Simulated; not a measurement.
# F2O2KBi, LDA with spin-orbit coupling: a self-consistent calculation at fixed positions

Program: an electronic-structure code (development build), plane waves with its own PAW datasets. The cell is a known structure type with other elements put in, at an estimated volume, with no exact symmetry. It was generated, and needn't be a real material.

## Input

Lengths are in Å, energies in eV and positions fractional. Keys for the starting density, mixing and convergence are left out.

```yaml
crystal:
  lattice:
    - [1.41338223, -4.19550764, 0.05707169]
    - [-0.02468646, 2.36550987, -3.83739341]
    - [5.8451406, 4.18121558, -0.01925861]
  atoms:
    - { symbol: F, position: [0.336679, 0.692782, 0.075861] }
    - { symbol: F, position: [0.628974, 0.403937, 0.938284] }
    - { symbol: O, position: [0.085658, 0.89293, 0.308025] }
    - { symbol: O, position: [0.919662, 0.111035, 0.688236] }
    - { symbol: K, position: [0.503956, 0.458328, 0.512278] }
    - { symbol: Bi, position: [0.044543, 0.036968, 0.984905] }
kpoints:
  mp_grid: { grid: [5, 5, 3], shift: [0.0, 0.0, 0.0] }
magnetization:
  noncollinear: true
  spin_orbit: true
scf:
  occupations: { method: fermi_dirac }
hamiltonian:
  pseudopotentials: { kind: paw_fr }
  xc: lda
basis:
  ecutwfc: 420
```

## Result

- Free energy: -16316.6432 eV per cell, -2719.4405 eV per atom (its zero depends on the PAW datasets)
- Energy extrapolated to zero smearing: -16316.6103 eV per cell
- Valence electrons: 50
- k-points at the start of the run: 38
- Spin: spinor wavefunctions, with every site's spin moment under 0.01 μB

Electrons near each atom are the smooth valence density's integral over a sphere (radii in Å: F 0.96, O 0.95, K 1.40, Bi 1.40). The spheres may overlap, only waves up to 11 Å⁻¹ are summed, and the values aren't ionic charges.

| Atom | Electrons |
|---|---|
| F 1 | 6.60 |
| F 2 | 6.62 |
| O 3 | 5.34 |
| O 4 | 5.46 |
| K 5 | 7.82 |
| Bi 6 | 12.65 |

Long-wave Fourier components of the smooth valence density, as its integral over the cell times exp(-iG·r), in electrons:

| h k l | d, Å | Re | Im |
|---|---|---|---|
| 0 0 1 | 6.752 | 12.8 | 1.16 |
| 0 1 0 | 3.809 | 4.06 | -1.65 |
| 1 -1 -1 | 3.798 | 3.99 | -3.62 |
| 1 0 0 | 3.755 | 4.41 | -3.35 |
| 1 -1 0 | 3.647 | 15.6 | -3.26 |
| 0 1 1 | 3.621 | 15.3 | 0.79 |
| 1 0 -1 | 3.543 | 13.1 | -3.43 |
| 0 0 2 | 3.376 | 14.3 | -0.10 |
| 0 1 -1 | 3.079 | -4.94 | 1.90 |
| 1 0 1 | 3.071 | -3.80 | -2.56 |
| 1 -1 -2 | 3.052 | -3.96 | -7.10 |
| 1 -1 1 | 2.829 | -3.95 | 2.70 |
| 0 1 2 | 2.801 | -3.96 | -1.70 |
| 1 0 -2 | 2.750 | -4.27 | -3.03 |

This state isn't known to be the ground state.
